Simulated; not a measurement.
# Pd3H9Eu3, a composed functional: a self-consistent calculation at fixed positions

Program: an electronic-structure code (development build), plane waves with its own PAW datasets. The cell is a slab in vacuum. It was generated, and needn't be a real material.

## Input

Lengths are in Å, energies in eV and positions fractional. Keys for the starting density, mixing and convergence are left out.

```yaml
crystal:
  lattice:
    - [3.850688, 0.0, 0.0]
    - [0.012165, -3.833004, 0.0]
    - [0.0, 0.0, 18.323539]
  atoms:
    - { symbol: Pd, position: [0.050032, 0.986882, 0.05082] }
    - { symbol: Pd, position: [0.017462, 0.982582, 0.260759] }
    - { symbol: Pd, position: [0.977027, 0.034716, 0.464362] }
    - { symbol: H, position: [0.020441, 0.482785, 0.051365] }
    - { symbol: H, position: [0.031551, 0.468561, 0.263097] }
    - { symbol: H, position: [0.98886, 0.535121, 0.469414] }
    - { symbol: H, position: [0.536919, 0.986678, 0.066991] }
    - { symbol: H, position: [0.481966, 0.02485, 0.258854] }
    - { symbol: H, position: [0.491475, 0.017248, 0.47112] }
    - { symbol: H, position: [0.039927, 0.992776, 0.144237] }
    - { symbol: H, position: [0.049543, 0.022914, 0.362821] }
    - { symbol: H, position: [0.054728, 0.038797, 0.575079] }
    - { symbol: Eu, position: [0.516554, 0.481007, 0.155033] }
    - { symbol: Eu, position: [0.514025, 0.461334, 0.358631] }
    - { symbol: Eu, position: [0.507902, 0.555989, 0.564136] }
kpoints:
  mp_grid: { grid: [5, 5, 1], shift: [0.5, 0.5, 0.0] }
magnetization:
  spin_polarized: false
scf:
  occupations: { method: fermi_dirac }
  lower_state_search: "off"
hamiltonian:
  pseudopotentials: { kind: paw }
  xc:
    exchange: { pbe: { weight: 1.0, kappa: 1.282, mu: 0.1941 } }
    correlation: pbesol
basis:
  ecutwfc: 420
```

## Result

- Free energy: -47296.4352 eV per cell, -3153.0957 eV per atom (its zero depends on the PAW datasets)
- Energy extrapolated to zero smearing: -47295.1420 eV per cell
- Valence electrons: 114
- k-points at the start of the run: 13
- Spin: not polarised

Electrons near each atom are the smooth valence density's integral over a sphere (radii in Å: Pd 1.40, H 0.66, Eu 1.40). The spheres may overlap, only waves up to 11 Å⁻¹ are summed, and the values aren't ionic charges.

| Atom | Electrons |
|---|---|
| Pd 1 | 17.30 |
| Pd 2 | 17.46 |
| Pd 3 | 17.47 |
| H 4 | 0.62 |
| H 5 | 0.64 |
| H 6 | 0.64 |
| H 7 | 0.63 |
| H 8 | 0.65 |
| H 9 | 0.64 |
| H 10 | 0.65 |
| H 11 | 0.65 |
| H 12 | 0.60 |
| Eu 13 | 14.69 |
| Eu 14 | 14.75 |
| Eu 15 | 14.75 |

Long-wave Fourier components of the smooth valence density, as its integral over the cell times exp(-iG·r), in electrons:

| h k l | d, Å | Re | Im |
|---|---|---|---|
| 0 0 1 | 18.323 | -19.2 | -51.6 |
| 0 0 2 | 9.162 | 15.7 | -12.1 |
| 0 0 3 | 6.108 | -7.10 | -4.43 |
| 0 0 4 | 4.581 | 7.46 | -17.5 |
| 1 0 0 | 3.851 | 7.81 | -1.85 |
| 0 1 0 | 3.833 | 9.39 | -1.08 |
| 1 0 1 | 3.768 | 7.57 | -13.2 |
| 1 0 -1 | 3.768 | 9.98 | 1.44 |
| 0 1 1 | 3.752 | 4.75 | -6.28 |
| 0 1 -1 | 3.752 | 12.5 | 9.00 |
| 0 0 5 | 3.665 | -2.18 | -7.80 |
| 1 0 2 | 3.550 | 4.90 | 6.65 |
| 1 0 -2 | 3.550 | 10.2 | -6.87 |
| 0 1 2 | 3.536 | 13.8 | 6.51 |

This state isn't known to be the ground state.
